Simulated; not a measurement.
# OsO6YSr2, a composed functional +U: a self-consistent calculation at fixed positions

Program: an electronic-structure code (development build), plane waves with its own PAW datasets. The cell is a known structure type with other elements put in, at an estimated volume. It was generated, and needn't be a real material.

## Input

Lengths are in Å, energies in eV and positions fractional. Keys for the starting density, mixing and convergence are left out.

```yaml
crystal:
  lattice:
    - [0.0, 4.148153, 4.148153]
    - [4.148153, 0.0, 4.148153]
    - [4.148153, 4.148153, 0.0]
  atoms:
    - { symbol: Os, position: [0.0, 0.0, 0.0], spin: 2.0 }
    - { symbol: O, position: [0.75, 0.25, 0.25] }
    - { symbol: O, position: [0.25, 0.75, 0.25] }
    - { symbol: O, position: [0.25, 0.75, 0.75] }
    - { symbol: O, position: [0.75, 0.25, 0.75] }
    - { symbol: O, position: [0.25, 0.25, 0.75] }
    - { symbol: O, position: [0.75, 0.75, 0.25] }
    - { symbol: "Y", position: [0.5, 0.5, 0.5] }
    - { symbol: Sr, position: [0.25, 0.25, 0.25] }
    - { symbol: Sr, position: [0.75, 0.75, 0.75] }
kpoints:
  mp_grid: { grid: [4, 4, 4], shift: [0.0, 0.0, 0.0] }
magnetization:
  spin_polarized: true
scf:
  occupations: { method: fermi_dirac }
hamiltonian:
  pseudopotentials: { kind: paw }
  xc: { exchange: pbe, correlation: vwn5 }
  hubbard:
    sites: [{ species: Os, l: d, u_eff: 1.2 }]
    projectors: all-electron-ortho-atomic
basis:
  ecutwfc: 420
```

## Result

- Free energy: -26002.2214 eV per cell, -2600.2221 eV per atom (its zero depends on the PAW datasets)
- Energy extrapolated to zero smearing: -26002.2130 eV per cell
- Valence electrons: 83
- k-points at the start of the run: 8
- Spin: collinear
- Total spin moment of the cell: about 3.0 μB

Electrons near each atom are the smooth valence density's integral over a sphere (radii in Å: Os 1.40, O 0.95, Y 1.40, Sr 1.40). The spheres may overlap, only waves up to 11 Å⁻¹ are summed, and the values aren't ionic charges. The spin moments are the program's own, from other spheres that don't overlap.

| Atom | Electrons | Spin moment, μB |
|---|---|---|
| Os 1 | 14.77 | 1.49 |
| O 2 | 5.73 | 0.11 |
| O 3 | 5.73 | 0.11 |
| O 4 | 5.73 | 0.11 |
| O 5 | 5.73 | 0.11 |
| O 6 | 5.73 | 0.11 |
| O 7 | 5.73 | 0.11 |
| Y 8 | 9.77 | 0.00 |
| Sr 9 | 7.95 | 0.01 |
| Sr 10 | 7.95 | 0.01 |

Eigenvalues of the Hubbard occupation matrices (spin up; spin down):

- Os 1 5d: 0.48 0.48 0.99 0.99 0.99; 0.34 0.34 0.34 0.43 0.43

Long-wave Fourier components of the smooth valence density, as its integral over the cell times exp(-iG·r), in electrons:

| h k l | d, Å | Re | Im |
|---|---|---|---|
| 0 0 1 | 4.790 | 4.38 | 0.00 |
| 0 1 0 | 4.790 | 4.38 | 0.00 |
| 1 0 0 | 4.790 | 4.38 | 0.00 |
| 1 1 1 | 4.790 | 4.38 | 0.00 |
| 0 1 1 | 4.148 | 16.6 | 0.00 |
| 1 0 1 | 4.148 | 16.6 | 0.00 |
| 1 1 0 | 4.148 | 16.6 | 0.00 |
| 1 2 1 | 2.933 | 13.9 | 0.00 |
| 2 1 1 | 2.933 | 13.9 | 0.00 |
| 0 1 -1 | 2.933 | 13.9 | 0.00 |
| 1 0 -1 | 2.933 | 13.9 | 0.00 |
| 1 1 2 | 2.933 | 13.9 | 0.00 |
| 1 -1 0 | 2.933 | 13.9 | 0.00 |
| 0 1 2 | 2.501 | 2.98 | 0.00 |

This state isn't known to be the ground state.
